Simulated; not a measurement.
# N2Ti2I2, HSE06: a self-consistent calculation at fixed positions

Program: an electronic-structure code (development build), plane waves with its own PAW datasets. The cell matches entry 1537488 of the Crystallography Open Database, at 1.028 times its volume per atom.

## Input

Lengths are in Å, energies in eV and positions fractional. Keys for the starting density, mixing and convergence are left out.

```yaml
crystal:
  lattice:
    - [3.97738698, 0.0, 0.0]
    - [0.0, 3.54745375, 0.0]
    - [0.0, 0.0, 9.03768089]
  atoms:
    - { symbol: "N", position: [0.0, 0.0, 0.97] }
    - { symbol: "N", position: [0.5, 0.5, 0.03] }
    - { symbol: Ti, position: [0.0, 0.5, 0.08], spin: 1.0 }
    - { symbol: Ti, position: [0.5, 0.0, 0.92], spin: 1.0 }
    - { symbol: I, position: [0.0, 0.0, 0.315] }
    - { symbol: I, position: [0.5, 0.5, 0.685] }
kpoints:
  mp_grid: { grid: [3, 3, 1], shift: [0, 0, 0] }
magnetization:
  spin_polarized: true
scf:
  occupations: { method: fermi_dirac }
hamiltonian:
  pseudopotentials: { kind: paw }
  xc: hse06
basis:
  ecutwfc: 420
```

## Result

The hybrid ran on the mesh above. Its free energy and density were then corrected to a 5×5×2 mesh, by adding the change that a PBE run showed between the two meshes.

- Free energy: -20808.4176 eV per cell, -3468.0696 eV per atom (its zero depends on the PAW datasets)
- Valence electrons: 68
- k-points at the start of the run: 4
- Spin: collinear, with every site's spin moment under 0.01 μB

Electrons near each atom are the smooth valence density's integral over a sphere (radii in Å: N 1.02, Ti 1.40, I 1.40). The spheres may overlap, only waves up to 11 Å⁻¹ are summed, and the values aren't ionic charges.

| Atom | Electrons |
|---|---|
| N 1 | 5.01 |
| N 2 | 5.01 |
| Ti 3 | 11.34 |
| Ti 4 | 11.34 |
| I 5 | 15.17 |
| I 6 | 15.17 |

Long-wave Fourier components of the smooth valence density, as its integral over the cell times exp(-iG·r), in electrons:

| h k l | d, Å | Re | Im |
|---|---|---|---|
| 0 0 1 | 9.038 | 16.3 | 0.00 |
| 0 0 2 | 4.519 | -0.35 | 0.00 |
| 1 0 1 | 3.640 | 0.00 | -27.8 |
| 1 0 -1 | 3.640 | 0.00 | 27.8 |
| 0 1 1 | 3.302 | 0.00 | -11.4 |
| 0 1 -1 | 3.302 | 0.00 | 11.4 |
| 0 0 3 | 3.013 | 25.9 | 0.00 |
| 1 0 2 | 2.986 | 0.00 | 5.12 |
| 1 0 -2 | 2.986 | 0.00 | -5.12 |
| 0 1 2 | 2.790 | 0.00 | 27.6 |
| 0 1 -2 | 2.790 | 0.00 | -27.6 |
| 1 1 0 | 2.647 | 11.4 | 0.00 |
| 1 -1 0 | 2.647 | 11.4 | 0.00 |
| 1 1 1 | 2.541 | -11.8 | 0.00 |

This state isn't known to be the ground state. A hybrid can settle in a wrong state on a partly filled d or f shell, so these values are doubtful.
